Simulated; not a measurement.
# O6Ag4, PBE: a self-consistent calculation at fixed positions

Program: an electronic-structure code (development build), plane waves with its own PAW datasets. The cell is strained, with displaced atoms. It was generated, and needn't be a real material.

## Input

Lengths are in Å, energies in eV and positions fractional. Keys for the starting density, mixing and convergence are left out.

```yaml
crystal:
  lattice:
    - [4.934401, 0.014157, -0.133895]
    - [0.014157, 4.952632, 0.038607]
    - [-0.133895, 0.038607, 4.830143]
  atoms:
    - { symbol: O, position: [0.486498, 0.027812, 0.978261] }
    - { symbol: O, position: [0.502502, 0.007053, 0.519922] }
    - { symbol: O, position: [0.985751, 0.517003, 0.005109] }
    - { symbol: O, position: [0.525326, 0.476867, 0.014468] }
    - { symbol: O, position: [0.98766, 0.464442, 0.516495] }
    - { symbol: O, position: [0.994849, 0.973087, 0.480276] }
    - { symbol: Ag, position: [0.234999, 0.258898, 0.25213] }
    - { symbol: Ag, position: [0.246484, 0.77738, 0.741283] }
    - { symbol: Ag, position: [0.722794, 0.737195, 0.248236] }
    - { symbol: Ag, position: [0.770922, 0.25279, 0.71761] }
kpoints:
  mp_grid: { grid: [4, 4, 4], shift: [0.5, 0.0, 0.0] }
magnetization:
  spin_polarized: false
scf:
  occupations: { method: cold, width: 0.0943 }
  lower_state_search: "off"
hamiltonian:
  pseudopotentials: { kind: paw }
  xc: pbe
basis:
  ecutwfc: 420
```

## Result

- Free energy: -33747.6114 eV per cell, -3374.7611 eV per atom (its zero depends on the PAW datasets)
- Energy extrapolated to zero smearing: -33747.6100 eV per cell
- Valence electrons: 112
- k-points at the start of the run: 32
- Spin: not polarised

Electrons near each atom are the smooth valence density's integral over a sphere (radii in Å: O 0.95, Ag 1.40). The spheres may overlap, only waves up to 11 Å⁻¹ are summed, and the values aren't ionic charges.

| Atom | Electrons |
|---|---|
| O 1 | 5.53 |
| O 2 | 5.60 |
| O 3 | 5.54 |
| O 4 | 5.55 |
| O 5 | 5.67 |
| O 6 | 5.62 |
| Ag 7 | 18.28 |
| Ag 8 | 18.40 |
| Ag 9 | 18.39 |
| Ag 10 | 18.67 |

Long-wave Fourier components of the smooth valence density, as its integral over the cell times exp(-iG·r), in electrons:

| h k l | d, Å | Re | Im |
|---|---|---|---|
| 0 1 0 | 4.952 | 0.33 | -1.91 |
| 1 0 0 | 4.929 | 1.28 | 1.21 |
| 0 0 1 | 4.824 | -4.05 | 0.25 |
| 1 0 -1 | 3.546 | -10.3 | -3.58 |
| 1 1 0 | 3.505 | -9.32 | -7.78 |
| 0 1 1 | 3.484 | -9.51 | 6.56 |
| 1 -1 0 | 3.482 | -9.35 | -1.47 |
| 0 1 -1 | 3.428 | -9.77 | -2.86 |
| 1 0 1 | 3.357 | -9.29 | 0.54 |
| 1 -1 -1 | 2.893 | -0.72 | 47.0 |
| 1 1 -1 | 2.873 | -3.33 | -44.3 |
| 1 1 1 | 2.799 | -2.84 | 45.4 |
| 1 -1 1 | 2.759 | 6.60 | -51.6 |
| 0 2 0 | 2.476 | -20.2 | 5.03 |

This state isn't known to be the ground state.
